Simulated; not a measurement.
# CoCa2, HSE06: a self-consistent calculation at fixed positions

Program: an electronic-structure code (development build), plane waves with its own PAW datasets. The cell is a known structure type with other elements put in, at an estimated volume. It was generated, and needn't be a real material.

## Input

Lengths are in Å, energies in eV and positions fractional. Keys for the starting density, mixing and convergence are left out.

```yaml
crystal:
  lattice:
    - [1.82991101, 3.16949845, 0.0]
    - [-1.82991101, 3.16949845, 0.0]
    - [0.0, 0.0, 4.74738367]
  atoms:
    - { symbol: Co, position: [0.0, 0.0, 0.0], spin: 3.0 }
    - { symbol: Ca, position: [0.3333, 0.3334, 0.25] }
    - { symbol: Ca, position: [0.6667, 0.6666, 0.75] }
kpoints:
  mp_grid: { grid: [3, 3, 2], shift: [0, 0, 0] }
magnetization:
  spin_polarized: true
scf:
  occupations: { method: fermi_dirac }
hamiltonian:
  pseudopotentials: { kind: paw }
  xc: hse06
basis:
  ecutwfc: 420
```

## Result

The hybrid ran on the mesh above. Its free energy and density were then corrected to a 6×6×4 mesh, by adding the change that a PBE run showed between the two meshes.

- Free energy: -8755.3213 eV per cell, -2918.4404 eV per atom (its zero depends on the PAW datasets)
- Valence electrons: 37
- k-points at the start of the run: 8
- Spin: collinear
- Total spin moment of the cell: about -0.1 μB

Electrons near each atom are the smooth valence density's integral over a sphere (radii in Å: Co 1.39, Ca 1.40). The spheres may overlap, only waves up to 11 Å⁻¹ are summed, and the values aren't ionic charges. The spin moments are the program's own, from other spheres that don't overlap.

| Atom | Electrons | Spin moment, μB |
|---|---|---|
| Co 1 | 17.07 | 0.04 |
| Ca 2 | 8.93 | -0.01 |
| Ca 3 | 8.93 | -0.01 |

Long-wave Fourier components of the smooth valence density, as its integral over the cell times exp(-iG·r), in electrons:

| h k l | d, Å | Re | Im |
|---|---|---|---|
| 0 0 1 | 4.747 | 15.2 | 0.00 |
| 0 1 0 | 3.170 | 7.32 | 0.00 |
| 1 0 0 | 3.170 | 7.34 | 0.00 |
| 1 1 0 | 3.170 | 7.34 | 0.00 |
| 0 1 1 | 2.636 | 3.11 | 0.00 |
| 0 1 -1 | 2.636 | 20.4 | 0.00 |
| 1 0 1 | 2.636 | 3.11 | 0.00 |
| 1 0 -1 | 2.636 | 20.5 | 0.00 |
| 1 1 1 | 2.636 | 20.5 | 0.00 |
| 1 1 -1 | 2.636 | 3.11 | 0.00 |
| 0 0 2 | 2.374 | 1.98 | 0.00 |
| 0 1 2 | 1.900 | 12.7 | 0.00 |
| 0 1 -2 | 1.900 | 12.5 | 0.00 |
| 1 0 2 | 1.900 | 12.7 | 0.00 |

This state isn't known to be the ground state.
